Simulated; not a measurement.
# S2CuSc, a composed functional: a self-consistent calculation at fixed positions

Program: an electronic-structure code (development build), plane waves with its own PAW datasets. The cell matches entry 1527295 of the Crystallography Open Database, at 0.987 times its volume per atom.

## Input

Lengths are in Å, energies in eV and positions fractional. Keys for the starting density, mixing and convergence are left out.

```yaml
crystal:
  lattice:
    - [3.71698527, 0.0, 0.0]
    - [-1.85849263, 3.21900104, 0.0]
    - [0.0, 0.0, 6.07135139]
  atoms:
    - { symbol: S, position: [0.3333, 0.6667, 0.776] }
    - { symbol: S, position: [0.6667, 0.3333, 0.2542] }
    - { symbol: Cu, position: [0.3333, 0.6667, 0.4126], spin: 1.0 }
    - { symbol: Sc, position: [0.0, 0.0, 0.0] }
kpoints:
  mp_grid: { grid: [3, 3, 2], shift: [0, 0, 0] }
magnetization:
  spin_polarized: true
scf:
  occupations: { method: fermi_dirac }
hamiltonian:
  pseudopotentials: { kind: paw }
  xc:
    exchange: pbe
    correlation: pbe
    exx: { coeff: 0.316, omega: 0.208 }
basis:
  ecutwfc: 420
```

## Result

The hybrid ran on the mesh above. Its free energy and density were then corrected to a 6×6×3 mesh, by adding the change that a PBE run showed between the two meshes.

- Free energy: -10571.4271 eV per cell, -2642.8568 eV per atom (its zero depends on the PAW datasets)
- Valence electrons: 42
- k-points at the start of the run: 8
- Spin: collinear, with every site's spin moment under 0.01 μB

Electrons near each atom are the smooth valence density's integral over a sphere (radii in Å: S 1.32, Cu 1.40, Sc 1.40). The spheres may overlap, only waves up to 11 Å⁻¹ are summed, and the values aren't ionic charges.

| Atom | Electrons |
|---|---|
| S 1 | 5.55 |
| S 2 | 5.56 |
| Cu 3 | 18.79 |
| Sc 4 | 9.49 |

Long-wave Fourier components of the smooth valence density, as its integral over the cell times exp(-iG·r), in electrons:

| h k l | d, Å | Re | Im |
|---|---|---|---|
| 0 0 1 | 6.071 | -5.18 | -9.20 |
| 1 -1 0 | 3.219 | -3.98 | 13.0 |
| 0 1 0 | 3.219 | -3.97 | 13.1 |
| 1 0 0 | 3.219 | -3.97 | -13.1 |
| 0 0 2 | 3.036 | 7.72 | 14.1 |
| 1 -1 1 | 2.844 | 14.1 | -6.39 |
| 1 -1 -1 | 2.844 | 9.51 | -13.9 |
| 0 1 1 | 2.844 | 14.1 | -6.40 |
| 0 1 -1 | 2.844 | 9.50 | -13.9 |
| 1 0 1 | 2.844 | 9.50 | 13.9 |
| 1 0 -1 | 2.844 | 14.1 | 6.40 |
| 1 -1 2 | 2.208 | -6.96 | -0.80 |
| 1 -1 -2 | 2.208 | 12.9 | 10.7 |
| 0 1 2 | 2.208 | -6.97 | -0.80 |

This state isn't known to be the ground state.
